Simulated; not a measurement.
# Cl6Zr3, PBE: a self-consistent calculation at fixed positions

Program: an electronic-structure code (development build), plane waves with its own PAW datasets. The cell is a slab in vacuum. It was generated, and needn't be a real material.

## Input

Lengths are in Å, energies in eV and positions fractional. Keys for the starting density, mixing and convergence are left out.

```yaml
crystal:
  lattice:
    - [3.470941, 0.0, 0.0]
    - [1.770681, 6.756939, 0.0]
    - [0.0, 0.0, 19.982254]
  atoms:
    - { symbol: Cl, position: [0.431784, 0.25458, 0.040325] }
    - { symbol: Cl, position: [0.948134, 0.148809, 0.195145] }
    - { symbol: Cl, position: [0.47966, 0.074262, 0.340257] }
    - { symbol: Zr, position: [0.61949, 0.909822, 0.131592] }
    - { symbol: Zr, position: [0.142505, 0.844542, 0.280386] }
    - { symbol: Zr, position: [0.563467, 0.75823, 0.43036] }
    - { symbol: Cl, position: [0.718015, 0.708455, 0.013026] }
    - { symbol: Cl, position: [0.224788, 0.643144, 0.164449] }
    - { symbol: Cl, position: [0.710237, 0.559965, 0.31655] }
kpoints:
  mp_grid: { grid: [5, 3, 1], shift: [0.5, 0.0, 0.0] }
magnetization:
  spin_polarized: false
scf:
  occupations: { method: fermi_dirac }
  lower_state_search: "off"
hamiltonian:
  pseudopotentials: { kind: paw }
  xc: pbe
basis:
  ecutwfc: 420
```

## Result

- Free energy: -19036.6088 eV per cell, -2115.1788 eV per atom (its zero depends on the PAW datasets)
- Energy extrapolated to zero smearing: -19036.4852 eV per cell
- Valence electrons: 78
- k-points at the start of the run: 8
- Spin: not polarised

Electrons near each atom are the smooth valence density's integral over a sphere (radii in Å: Cl 1.28, Zr 1.40). The spheres may overlap, only waves up to 11 Å⁻¹ are summed, and the values aren't ionic charges.

| Atom | Electrons |
|---|---|
| Cl 1 | 6.03 |
| Cl 2 | 6.24 |
| Cl 3 | 6.25 |
| Zr 4 | 9.81 |
| Zr 5 | 10.01 |
| Zr 6 | 9.80 |
| Cl 7 | 6.06 |
| Cl 8 | 6.25 |
| Cl 9 | 6.25 |

Long-wave Fourier components of the smooth valence density, as its integral over the cell times exp(-iG·r), in electrons:

| h k l | d, Å | Re | Im |
|---|---|---|---|
| 0 0 1 | 19.982 | 8.18 | -51.9 |
| 0 0 2 | 9.991 | -7.09 | -1.60 |
| 0 1 0 | 6.757 | 12.5 | 22.9 |
| 0 0 3 | 6.661 | 6.21 | -9.17 |
| 0 1 1 | 6.401 | 15.4 | -16.9 |
| 0 1 -1 | 6.401 | -13.4 | 5.47 |
| 0 1 2 | 5.597 | -11.8 | -3.61 |
| 0 1 -2 | 5.597 | -1.04 | 3.21 |
| 0 0 4 | 4.996 | -1.76 | -2.04 |
| 0 1 3 | 4.744 | 0.12 | -2.30 |
| 0 1 -3 | 4.744 | -8.14 | -1.12 |
| 0 1 4 | 4.017 | -10.3 | 0.09 |
| 0 1 -4 | 4.017 | 1.31 | -1.17 |
| 0 0 5 | 3.997 | 1.33 | 0.84 |

This state isn't known to be the ground state.
